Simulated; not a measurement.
# Rb2K2, a composed functional: a self-consistent calculation at fixed positions

Program: an electronic-structure code (development build), plane waves with its own PAW datasets. The system is an isolated atom, molecule or cluster in a periodic box.

## Input

Lengths are in Å, energies in eV and positions fractional. Keys for the starting density, mixing and convergence are left out.

```yaml
crystal:
  lattice:
    - [18.096969, 0.0, 0.0]
    - [0.0, 18.096969, 0.0]
    - [0.0, 0.0, 18.096969]
  atoms:
    - { symbol: Rb, position: [0.5, 0.5, 0.5] }
    - { symbol: K, position: [0.379867351, 0.379867351, 0.620132649] }
    - { symbol: K, position: [0.379867351, 0.620132649, 0.379867351] }
    - { symbol: Rb, position: [0.5, 0.259734702, 0.5] }
kpoints:
  mp_grid: { grid: [1, 1, 1], shift: [0.0, 0.0, 0.0] }
magnetization:
  spin_polarized: false
scf:
  occupations: { method: fermi_dirac }
  lower_state_search: "off"
hamiltonian:
  pseudopotentials: { kind: paw }
  xc:
    exchange: { pbe: { weight: 1.0, kappa: 1.144, mu: 0.2357 } }
    correlation: lda
basis:
  ecutwfc: 420
```

## Result

- Free energy: -9775.6541 eV per cell, -2443.9135 eV per atom (its zero depends on the PAW datasets)
- Energy extrapolated to zero smearing: -9775.5843 eV per cell
- Valence electrons: 36
- k-points at the start of the run: 1
- Spin: not polarised

Electrons near each atom are the smooth valence density's integral over a sphere (radii in Å: Rb 1.40, K 1.40). The spheres may overlap, only waves up to 11 Å⁻¹ are summed, and the values aren't ionic charges.

| Atom | Electrons |
|---|---|
| Rb 1 | 7.44 |
| K 2 | 7.81 |
| K 3 | 7.81 |
| Rb 4 | 7.43 |

Long-wave Fourier components of the smooth valence density, as its integral over the cell times exp(-iG·r), in electrons:

| h k l | d, Å | Re | Im |
|---|---|---|---|
| 0 0 1 | 18.097 | -30.2 | -0.03 |
| 0 1 0 | 18.097 | -22.0 | -8.63 |
| 1 0 0 | 18.097 | -30.2 | -12.1 |
| 0 1 1 | 12.796 | 26.2 | 8.47 |
| 0 1 -1 | 12.796 | 9.99 | 8.30 |
| 1 0 1 | 12.796 | 26.0 | 8.62 |
| 1 0 -1 | 12.796 | 26.0 | 8.62 |
| 1 1 0 | 12.796 | 18.1 | 17.0 |
| 1 -1 0 | 12.796 | 18.1 | 0.16 |
| 1 1 1 | 10.448 | -21.0 | -19.7 |
| 1 1 -1 | 10.448 | -9.47 | -8.90 |
| 1 -1 1 | 10.448 | -9.40 | 7.31 |
| 1 -1 -1 | 10.448 | -21.1 | -3.24 |
| 0 0 2 | 9.049 | 17.0 | 0.00 |

This state isn't known to be the ground state.
